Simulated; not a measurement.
# Mg2O2Al3Ni3, RPBE: a self-consistent calculation at fixed positions

Program: an electronic-structure code (development build), plane waves with its own PAW datasets. The cell is a stack of two films. It was generated, and needn't be a real material.

## Input

Lengths are in Å, energies in eV and positions fractional. Keys for the starting density, mixing and convergence are left out.

```yaml
crystal:
  lattice:
    - [2.984477, 0.014865, -0.011998]
    - [-0.021022, -4.195124, 0.008229]
    - [-0.039228, -0.019026, 9.725917]
  atoms:
    - { symbol: Mg, position: [0.484865, 0.65634, 0.080332] }
    - { symbol: Mg, position: [0.979537, 0.123896, 0.263857] }
    - { symbol: O, position: [0.511643, 0.16936, 0.082064] }
    - { symbol: O, position: [0.025618, 0.677671, 0.270226] }
    - { symbol: Al, position: [0.960268, 0.607277, 0.481199] }
    - { symbol: Al, position: [0.984543, 0.097501, 0.681034] }
    - { symbol: Al, position: [0.965875, 0.580208, 0.858692] }
    - { symbol: Ni, position: [0.507958, 0.088963, 0.469955] }
    - { symbol: Ni, position: [0.510304, 0.627675, 0.667373] }
    - { symbol: Ni, position: [0.522158, 0.130776, 0.843048] }
kpoints:
  mp_grid: { grid: [6, 4, 2], shift: [0.0, 0.5, 0.5] }
magnetization:
  spin_polarized: false
scf:
  occupations: { method: gaussian, width: 0.1988 }
  lower_state_search: "off"
hamiltonian:
  pseudopotentials: { kind: paw }
  xc: rpbe
basis:
  ecutwfc: 420
```

## Result

- Free energy: -24150.0598 eV per cell, -2415.0060 eV per atom (its zero depends on the PAW datasets)
- Energy extrapolated to zero smearing: -24150.0145 eV per cell
- Valence electrons: 95
- k-points at the start of the run: 24
- Spin: not polarised

Electrons near each atom are the smooth valence density's integral over a sphere (radii in Å: Mg 1.40, O 0.95, Al 1.40, Ni 1.38). The spheres may overlap, only waves up to 11 Å⁻¹ are summed, and the values aren't ionic charges.

| Atom | Electrons |
|---|---|
| Mg 1 | 9.28 |
| Mg 2 | 9.55 |
| O 3 | 5.62 |
| O 4 | 5.67 |
| Al 5 | 2.50 |
| Al 6 | 2.89 |
| Al 7 | 2.51 |
| Ni 8 | 17.81 |
| Ni 9 | 18.13 |
| Ni 10 | 18.00 |

Long-wave Fourier components of the smooth valence density, as its integral over the cell times exp(-iG·r), in electrons:

| h k l | d, Å | Re | Im |
|---|---|---|---|
| 0 0 1 | 9.726 | -6.32 | 7.67 |
| 0 0 2 | 4.863 | -5.65 | -1.46 |
| 0 1 0 | 4.195 | 13.4 | -6.61 |
| 0 1 1 | 3.857 | -5.18 | -7.23 |
| 0 1 -1 | 3.846 | -2.25 | 3.26 |
| 0 0 3 | 3.242 | -8.13 | -5.99 |
| 0 1 2 | 3.182 | 29.1 | 16.9 |
| 0 1 -2 | 3.170 | -14.1 | -27.6 |
| 1 0 0 | 2.984 | -39.2 | 3.68 |
| 1 0 -1 | 2.859 | 3.43 | 24.6 |
| 1 0 1 | 2.847 | -1.12 | -25.5 |
| 0 1 3 | 2.570 | -24.3 | 24.1 |
| 0 1 -3 | 2.560 | -26.1 | 23.4 |
| 1 0 -2 | 2.553 | -14.8 | -6.86 |

This state isn't known to be the ground state.
